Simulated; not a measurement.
# S2YB2, a composed functional: a self-consistent calculation at fixed positions

Program: an electronic-structure code (development build), plane waves with its own PAW datasets. The cell is a known structure type with other elements put in, at an estimated volume. It was generated, and needn't be a real material.

## Input

Lengths are in Å, energies in eV and positions fractional. Keys for the starting density, mixing and convergence are left out.

```yaml
crystal:
  lattice:
    - [0.0, 3.879088, 0.0]
    - [3.879088, 0.0, 0.0]
    - [1.939544, 1.939544, -5.226266]
  atoms:
    - { symbol: S, position: [0.75, 0.25, 0.5] }
    - { symbol: S, position: [0.25, 0.75, 0.5] }
    - { symbol: "Y", position: [0.0, 0.0, 0.0] }
    - { symbol: B, position: [0.375, 0.375, 0.25] }
    - { symbol: B, position: [0.625, 0.625, 0.75] }
kpoints:
  mp_grid: { grid: [5, 5, 4], shift: [0.5, 0.5, 0.0] }
magnetization:
  spin_polarized: false
scf:
  occupations: { method: gaussian, width: 0.0475 }
  lower_state_search: "off"
hamiltonian:
  pseudopotentials: { kind: paw }
  xc: { exchange: r2scan, correlation: pbesol }
basis:
  ecutwfc: 500
```

## Result

- Free energy: -5993.0605 eV per cell, -1198.6121 eV per atom (its zero depends on the PAW datasets)
- Energy extrapolated to zero smearing: -5993.0578 eV per cell
- Valence electrons: 29
- k-points at the start of the run: 33
- Spin: not polarised

Electrons near each atom are the smooth valence density's integral over a sphere (radii in Å: S 1.32, Y 1.40, B 1.15). The spheres may overlap, only waves up to 11 Å⁻¹ are summed, and the values aren't ionic charges.

| Atom | Electrons |
|---|---|
| S 1 | 5.39 |
| S 2 | 5.39 |
| Y 3 | 8.68 |
| B 4 | 2.38 |
| B 5 | 2.38 |

Long-wave Fourier components of the smooth valence density, as its integral over the cell times exp(-iG·r), in electrons:

| h k l | d, Å | Re | Im |
|---|---|---|---|
| 0 0 1 | 5.226 | -0.90 | 0.00 |
| 0 1 0 | 3.637 | 3.77 | 0.00 |
| 0 1 1 | 3.637 | 3.78 | 0.00 |
| 1 0 0 | 3.637 | 3.77 | 0.00 |
| 1 0 1 | 3.637 | 3.78 | 0.00 |
| 1 1 1 | 2.743 | 2.39 | 0.00 |
| 1 -1 0 | 2.743 | 2.39 | 0.00 |
| 0 0 2 | 2.613 | 6.41 | 0.00 |
| 0 1 2 | 2.592 | 5.58 | 0.00 |
| 0 1 -1 | 2.592 | 5.58 | 0.00 |
| 1 0 2 | 2.592 | 5.58 | 0.00 |
| 1 0 -1 | 2.592 | 5.58 | 0.00 |
| 1 1 0 | 2.429 | 7.35 | 0.00 |
| 1 1 2 | 2.429 | 7.33 | 0.00 |

This state isn't known to be the ground state.
